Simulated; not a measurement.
# CsTa3O10Ca2, a composed functional: a self-consistent calculation at fixed positions

Program: an electronic-structure code (development build), plane waves with its own PAW datasets. The cell is strained, with displaced atoms. It was generated, and needn't be a real material.

## Input

Lengths are in Å, energies in eV and positions fractional. Keys for the starting density, mixing and convergence are left out.

```yaml
crystal:
  lattice:
    - [3.86292489, 0.00948593, -0.02513951]
    - [0.00948593, 3.82790322, -0.03707715]
    - [-0.09919374, -0.14629646, 15.20997944]
  atoms:
    - { symbol: Cs, position: [0.50019622, 0.52598372, 0.4942473] }
    - { symbol: Ta, position: [0.99941759, 0.00598241, 0.99573586] }
    - { symbol: Ta, position: [0.98943736, 0.026138, 0.28652338] }
    - { symbol: Ta, position: [0.98416218, 0.00611773, 0.7197371] }
    - { symbol: O, position: [0.00822223, 0.51102297, 0.25409676] }
    - { symbol: O, position: [0.47661765, 0.00450856, 0.25235275] }
    - { symbol: O, position: [0.03720348, 0.50936926, 0.74050992] }
    - { symbol: O, position: [0.46352516, 0.98847592, 0.74969485] }
    - { symbol: O, position: [0.00821425, 0.00904618, 0.12431733] }
    - { symbol: O, position: [0.00396694, 0.00433963, 0.87214125] }
    - { symbol: O, position: [0.96685312, 0.99104034, 0.38803534] }
    - { symbol: O, position: [0.02068762, 0.01571658, 0.60734755] }
    - { symbol: Ca, position: [0.52563273, 0.48648659, 0.14658242] }
    - { symbol: Ca, position: [0.51073573, 0.50085717, 0.84865971] }
    - { symbol: O, position: [0.00953416, 0.48053116, 0.00226131] }
    - { symbol: O, position: [0.50058004, 0.98806722, 0.00378753] }
kpoints:
  mp_grid: { grid: [5, 5, 2], shift: [0.5, 0.0, 0.5] }
magnetization:
  spin_polarized: false
scf:
  occupations: { method: fermi_dirac, width: 0.0472 }
  lower_state_search: "off"
hamiltonian:
  pseudopotentials: { kind: paw }
  xc:
    exchange: { pbe: { weight: 1.0, kappa: 0.707, mu: 0.1285 } }
    correlation: pbe
basis:
  ecutwfc: 420
```

## Result

- Free energy: -44174.0841 eV per cell, -2760.8803 eV per atom (its zero depends on the PAW datasets)
- Energy extrapolated to zero smearing: -44174.0841 eV per cell
- Valence electrons: 128
- k-points at the start of the run: 25
- Spin: not polarised

Electrons near each atom are the smooth valence density's integral over a sphere (radii in Å: Cs 1.40, Ta 1.40, O 0.95, Ca 1.40). The spheres may overlap, only waves up to 11 Å⁻¹ are summed, and the values aren't ionic charges.

| Atom | Electrons |
|---|---|
| Cs 1 | 6.69 |
| Ta 2 | 12.62 |
| Ta 3 | 13.10 |
| Ta 4 | 12.53 |
| O 5 | 5.80 |
| O 6 | 5.78 |
| O 7 | 5.83 |
| O 8 | 5.82 |
| O 9 | 5.70 |
| O 10 | 5.77 |
| O 11 | 6.09 |
| O 12 | 5.80 |
| Ca 13 | 8.40 |
| Ca 14 | 8.43 |
| O 15 | 5.87 |
| O 16 | 5.82 |

Long-wave Fourier components of the smooth valence density, as its integral over the cell times exp(-iG·r), in electrons:

| h k l | d, Å | Re | Im |
|---|---|---|---|
| 0 0 1 | 15.207 | 20.7 | -0.02 |
| 0 0 2 | 7.603 | -16.8 | 1.06 |
| 0 0 3 | 5.069 | 10.6 | -1.71 |
| 1 0 0 | 3.863 | 27.2 | -0.75 |
| 0 1 0 | 3.827 | 27.1 | -1.79 |
| 0 0 4 | 3.802 | 22.9 | -1.41 |
| 1 0 -1 | 3.755 | -2.27 | -0.31 |
| 1 0 1 | 3.732 | 2.84 | 0.14 |
| 0 1 -1 | 3.729 | 2.30 | -1.65 |
| 0 1 1 | 3.695 | -0.68 | -1.09 |
| 1 0 -2 | 3.462 | -3.23 | 1.16 |
| 0 1 -2 | 3.445 | -3.32 | -0.44 |
| 1 0 2 | 3.426 | -5.70 | 1.80 |
| 0 1 2 | 3.393 | -5.26 | 1.79 |

This state isn't known to be the ground state.
